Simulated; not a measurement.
# B2Rh3Ce2, a composed functional: a self-consistent calculation at fixed positions

Program: an electronic-structure code (development build), plane waves with its own PAW datasets. The cell is a crystal's, with a point defect. It was generated, and needn't be a real material.

## Input

Lengths are in Å, energies in eV and positions fractional. Keys for the starting density, mixing and convergence are left out.

```yaml
crystal:
  lattice:
    - [3.729712, -0.021392, 0.003444]
    - [1.911782, -8.30383, -0.006828]
    - [-0.003466, -0.003923, -3.774472]
  atoms:
    - { symbol: B, position: [0.312303, 0.364907, 0.725018] }
    - { symbol: B, position: [0.681087, 0.641531, 0.240878] }
    - { symbol: Rh, position: [0.763831, 0.502225, 0.753178] }
    - { symbol: Rh, position: [0.237534, 0.49474, 0.267828] }
    - { symbol: Ce, position: [0.09476, 0.807345, 0.73984] }
    - { symbol: Ce, position: [0.87917, 0.197364, 0.212164] }
    - { symbol: Rh, position: [0.540224, 0.909712, 0.240664] }
kpoints:
  mp_grid: { grid: [5, 2, 5], shift: [0.5, 0.5, 0.5] }
magnetization:
  spin_polarized: false
scf:
  occupations: { method: cold, width: 0.0909 }
  lower_state_search: "off"
hamiltonian:
  pseudopotentials: { kind: paw }
  xc: { exchange: { rpw86: 0.87, rpbe: 0.13 }, correlation: pbe }
basis:
  ecutwfc: 420
```

## Result

- Free energy: -32899.9761 eV per cell, -4699.9966 eV per atom (its zero depends on the PAW datasets)
- Energy extrapolated to zero smearing: -32899.9726 eV per cell
- Valence electrons: 81
- k-points at the start of the run: 25
- Spin: not polarised

Electrons near each atom are the smooth valence density's integral over a sphere (radii in Å: B 1.15, Rh 1.40, Ce 1.40). The spheres may overlap, only waves up to 11 Å⁻¹ are summed, and the values aren't ionic charges.

| Atom | Electrons |
|---|---|
| B 1 | 2.97 |
| B 2 | 2.95 |
| Rh 3 | 16.72 |
| Rh 4 | 16.75 |
| Ce 5 | 9.52 |
| Ce 6 | 9.34 |
| Rh 7 | 16.50 |

Long-wave Fourier components of the smooth valence density, as its integral over the cell times exp(-iG·r), in electrons:

| h k l | d, Å | Re | Im |
|---|---|---|---|
| 0 1 0 | 8.293 | -14.9 | 8.24 |
| 0 2 0 | 4.146 | 20.4 | 12.9 |
| 0 0 1 | 3.775 | 0.48 | -12.3 |
| 1 1 0 | 3.648 | -5.76 | -3.09 |
| 1 0 0 | 3.630 | -2.11 | 3.76 |
| 0 1 1 | 3.438 | 0.07 | -10.8 |
| 0 1 -1 | 3.433 | 4.10 | 9.03 |
| 1 2 0 | 3.108 | -3.33 | -8.58 |
| 1 -1 0 | 3.076 | -9.16 | 7.74 |
| 0 2 1 | 2.794 | 1.44 | -4.56 |
| 0 2 -1 | 2.788 | -3.91 | 3.50 |
| 0 3 0 | 2.764 | -25.7 | 9.49 |
| 1 1 -1 | 2.625 | -10.1 | -11.0 |
| 1 1 1 | 2.621 | 10.4 | 6.62 |

This state isn't known to be the ground state.
